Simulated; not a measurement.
# Au2GeLu, r2SCAN: a self-consistent calculation at fixed positions

Program: an electronic-structure code (development build), plane waves with its own PAW datasets. The cell is a known structure type with other elements put in, then strained and with its atoms displaced. It was generated, and needn't be a real material.

## Input

Lengths are in Å, energies in eV and positions fractional. Keys for the starting density, mixing and convergence are left out.

```yaml
crystal:
  lattice:
    - [0.017394, 3.228721, 3.358406]
    - [3.338084, -0.023204, 3.399004]
    - [3.402718, 3.333953, -0.087838]
  atoms:
    - { symbol: Au, position: [0.253157, 0.265664, 0.217545] }
    - { symbol: Au, position: [0.720714, 0.76638, 0.766822] }
    - { symbol: Ge, position: [0.002081, 0.001131, 0.987341] }
    - { symbol: Lu, position: [0.510674, 0.520712, 0.481519] }
kpoints:
  mp_grid: { grid: [5, 5, 5], shift: [0.0, 0.5, 0.5] }
magnetization:
  spin_polarized: false
scf:
  occupations: { method: fermi_dirac }
  lower_state_search: "off"
hamiltonian:
  pseudopotentials: { kind: paw }
  xc: r2scan
basis:
  ecutwfc: 500
```

## Result

- Free energy: -45375.6140 eV per cell, -11343.9035 eV per atom (its zero depends on the PAW datasets)
- Energy extrapolated to zero smearing: -45375.5898 eV per cell
- Valence electrons: 77
- k-points at the start of the run: 63
- Spin: not polarised

Electrons near each atom are the smooth valence density's integral over a sphere (radii in Å: Au 1.40, Ge 1.40, Lu 1.40). The spheres may overlap, only waves up to 11 Å⁻¹ are summed, and the values aren't ionic charges.

| Atom | Electrons |
|---|---|
| Au 1 | 17.97 |
| Au 2 | 18.00 |
| Ge 3 | 12.82 |
| Lu 4 | 22.92 |

Long-wave Fourier components of the smooth valence density, as its integral over the cell times exp(-iG·r), in electrons:

| h k l | d, Å | Re | Im |
|---|---|---|---|
| 0 0 1 | 3.977 | -4.14 | -1.19 |
| 0 1 0 | 3.876 | -8.30 | 2.44 |
| 1 1 1 | 3.842 | -9.98 | 2.18 |
| 1 0 0 | 3.812 | -11.2 | 0.93 |
| 1 1 0 | 3.421 | 2.46 | -3.36 |
| 0 1 1 | 3.361 | 3.08 | 1.80 |
| 1 0 1 | 3.290 | 3.04 | -1.76 |
| 0 1 -1 | 2.418 | 40.9 | -7.09 |
| 1 0 -1 | 2.413 | 40.9 | -2.86 |
| 1 2 1 | 2.382 | 40.8 | -3.92 |
| 1 1 2 | 2.380 | 40.7 | 3.08 |
| 2 1 1 | 2.328 | 40.0 | 0.26 |
| 1 -1 0 | 2.323 | 39.8 | 4.07 |
| 1 1 -1 | 2.087 | -8.74 | 3.54 |

This state isn't known to be the ground state.
